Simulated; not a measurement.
# TbPd, a composed functional: a self-consistent calculation at fixed positions

Program: an electronic-structure code (development build), plane waves with its own PAW datasets. The cell is a known structure type with other elements put in, at an estimated volume. It was generated, and needn't be a real material.

## Input

Lengths are in Å, energies in eV and positions fractional. Keys for the starting density, mixing and convergence are left out.

```yaml
crystal:
  lattice:
    - [0.0, 2.682938, 2.682938]
    - [2.682938, 0.0, 2.682938]
    - [2.682938, 2.682938, 0.0]
  atoms:
    - { symbol: Tb, position: [0.0, 0.0, 0.0] }
    - { symbol: Pd, position: [0.5, 0.5, 0.5] }
kpoints:
  mp_grid: { grid: [6, 6, 6], shift: [0.0, 0.0, 0.0] }
magnetization:
  spin_polarized: false
scf:
  occupations: { method: fermi_dirac }
  lower_state_search: "off"
hamiltonian:
  pseudopotentials: { kind: paw }
  xc: { exchange: { rpw86: 0.45, b88: 0.55 }, correlation: pbe }
basis:
  ecutwfc: 420
```

## Result

- Free energy: -16987.7090 eV per cell, -8493.8545 eV per atom (its zero depends on the PAW datasets)
- Energy extrapolated to zero smearing: -16987.3241 eV per cell
- Valence electrons: 37
- k-points at the start of the run: 16
- Spin: not polarised

Electrons near each atom are the smooth valence density's integral over a sphere (radii in Å: Tb 1.40, Pd 1.40). The spheres may overlap, only waves up to 11 Å⁻¹ are summed, and the values aren't ionic charges.

| Atom | Electrons |
|---|---|
| Tb 1 | 17.23 |
| Pd 2 | 17.63 |

Long-wave Fourier components of the smooth valence density, as the integral over the cell of the density times exp(-iG·r), in electrons:

| h k l | d, Å | Re | Im |
|---|---|---|---|
| 0 1 1 | 2.683 | 21.2 | 0.00 |
| 1 0 1 | 2.683 | 21.2 | 0.00 |
| 1 1 0 | 2.683 | 21.2 | 0.00 |
| 1 2 1 | 1.897 | 13.9 | 0.00 |
| 2 1 1 | 1.897 | 13.9 | 0.00 |
| 0 1 -1 | 1.897 | 13.9 | 0.00 |
| 1 0 -1 | 1.897 | 13.9 | 0.00 |
| 1 1 2 | 1.897 | 13.9 | 0.00 |
| 1 -1 0 | 1.897 | 13.9 | 0.00 |
| 0 1 2 | 1.618 | 0.46 | 0.00 |
| 0 2 1 | 1.618 | 0.46 | 0.00 |
| 1 0 2 | 1.618 | 0.46 | 0.00 |
| 1 1 -1 | 1.618 | 0.46 | 0.00 |
| 1 2 0 | 1.618 | 0.46 | 0.00 |

This state isn't known to be the ground state. Spin polarisation was switched off, and a magnetic state may lie much lower.
